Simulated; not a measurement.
# GeNiGd, PBE: a self-consistent calculation at fixed positions

Program: an electronic-structure code (development build), plane waves with its own PAW datasets. The cell is a known structure type with other elements put in, then strained and with its atoms displaced. It was generated, and needn't be a real material.

## Input

Lengths are in Å, energies in eV and positions fractional. Keys for the starting density, mixing and convergence are left out.

```yaml
crystal:
  lattice:
    - [0.023471, 3.053835, 3.01837]
    - [3.069607, 0.025788, 3.016052]
    - [3.095993, 3.077903, -0.000597]
  atoms:
    - { symbol: Ge, position: [0.997819, 0.972724, 0.044449] }
    - { symbol: Ni, position: [0.248516, 0.282032, 0.199824] }
    - { symbol: Gd, position: [0.471495, 0.554355, 0.480087] }
kpoints:
  mp_grid: { grid: [5, 5, 5], shift: [0.5, 0.5, 0.5] }
magnetization:
  spin_polarized: false
scf:
  occupations: { method: fermi_dirac }
  lower_state_search: "off"
hamiltonian:
  pseudopotentials: { kind: paw }
  xc: pbe
basis:
  ecutwfc: 420
```

## Result

- Free energy: -19461.2201 eV per cell, -6487.0734 eV per atom (its zero depends on the PAW datasets)
- Energy extrapolated to zero smearing: -19460.8365 eV per cell
- Valence electrons: 50
- k-points at the start of the run: 63
- Spin: not polarised

Electrons near each atom are the smooth valence density's integral over a sphere (radii in Å: Ge 1.40, Ni 1.38, Gd 1.40). The spheres may overlap, only waves up to 11 Å⁻¹ are summed, and the values aren't ionic charges.

| Atom | Electrons |
|---|---|
| Ge 1 | 13.06 |
| Ni 2 | 17.89 |
| Gd 3 | 16.11 |

Long-wave Fourier components of the smooth valence density, as its integral over the cell times exp(-iG·r), in electrons:

| h k l | d, Å | Re | Im |
|---|---|---|---|
| 0 0 1 | 3.538 | 2.85 | -18.4 |
| 1 1 1 | 3.537 | -3.24 | 14.0 |
| 1 0 0 | 3.501 | -1.04 | -16.6 |
| 0 1 0 | 3.498 | -3.73 | -8.50 |
| 0 1 1 | 3.071 | 6.54 | -4.93 |
| 1 0 1 | 3.053 | 6.57 | -3.77 |
| 1 1 0 | 3.018 | 6.54 | 2.69 |
| 1 1 2 | 2.183 | 24.8 | 2.57 |
| 1 0 -1 | 2.153 | 25.3 | -0.71 |
| 1 2 1 | 2.151 | 25.5 | -2.97 |
| 1 -1 0 | 2.147 | 24.7 | 4.74 |
| 2 1 1 | 2.147 | 25.8 | 1.88 |
| 0 1 -1 | 2.145 | 23.0 | -5.39 |
| 0 1 2 | 1.856 | -3.55 | 6.76 |

This state isn't known to be the ground state.
